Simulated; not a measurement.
# InF2, BLYP: a self-consistent calculation at fixed positions

Program: an electronic-structure code (development build), plane waves with its own PAW datasets. The system is an isolated atom, molecule or cluster in a periodic box.

## Input

Lengths are in Å, energies in eV and positions fractional. Keys for the starting density, mixing and convergence are left out.

```yaml
crystal:
  lattice:
    - [12.853583, 0.0, 0.0]
    - [0.0, 12.853583, 0.0]
    - [0.0, 0.0, 12.853583]
  atoms:
    - { symbol: In, position: [0.5, 0.5, 0.5] }
    - { symbol: F, position: [0.632070191, 0.5, 0.591621122] }
    - { symbol: F, position: [0.367929809, 0.5, 0.591621122] }
kpoints:
  mp_grid: { grid: [1, 1, 1], shift: [0.0, 0.0, 0.0] }
magnetization:
  spin_polarized: false
scf:
  occupations: { method: fermi_dirac }
  lower_state_search: "off"
hamiltonian:
  pseudopotentials: { kind: paw }
  xc: blyp
basis:
  ecutwfc: 420
```

## Result

- Free energy: -7234.3273 eV per cell, -2411.4424 eV per atom (its zero depends on the PAW datasets)
- Energy extrapolated to zero smearing: -7234.2580 eV per cell
- Valence electrons: 27
- k-points at the start of the run: 1
- Spin: not polarised

Electrons near each atom are the smooth valence density's integral over a sphere (radii in Å: In 1.40, F 0.96). The spheres may overlap, only waves up to 11 Å⁻¹ are summed, and the values aren't ionic charges.

| Atom | Electrons |
|---|---|
| In 1 | 11.31 |
| F 2 | 6.59 |
| F 3 | 6.59 |

Long-wave Fourier components of the smooth valence density, as its integral over the cell times exp(-iG·r), in electrons:

| h k l | d, Å | Re | Im |
|---|---|---|---|
| 0 0 1 | 12.854 | -24.0 | 7.86 |
| 0 1 0 | 12.854 | -26.4 | 0.00 |
| 1 0 0 | 12.854 | -21.6 | 0.00 |
| 0 1 1 | 9.089 | 23.5 | -7.72 |
| 0 1 -1 | 9.089 | 23.5 | 7.72 |
| 1 0 1 | 9.089 | 19.5 | -5.20 |
| 1 0 -1 | 9.089 | 19.5 | 5.20 |
| 1 1 0 | 9.089 | 21.1 | 0.00 |
| 1 -1 0 | 9.089 | 21.1 | 0.00 |
| 1 1 1 | 7.421 | -19.0 | 5.11 |
| 1 1 -1 | 7.421 | -19.0 | -5.11 |
| 1 -1 1 | 7.421 | -19.0 | 5.11 |
| 1 -1 -1 | 7.421 | -19.0 | -5.11 |
| 0 0 2 | 6.427 | 16.4 | -12.5 |

This state isn't known to be the ground state.
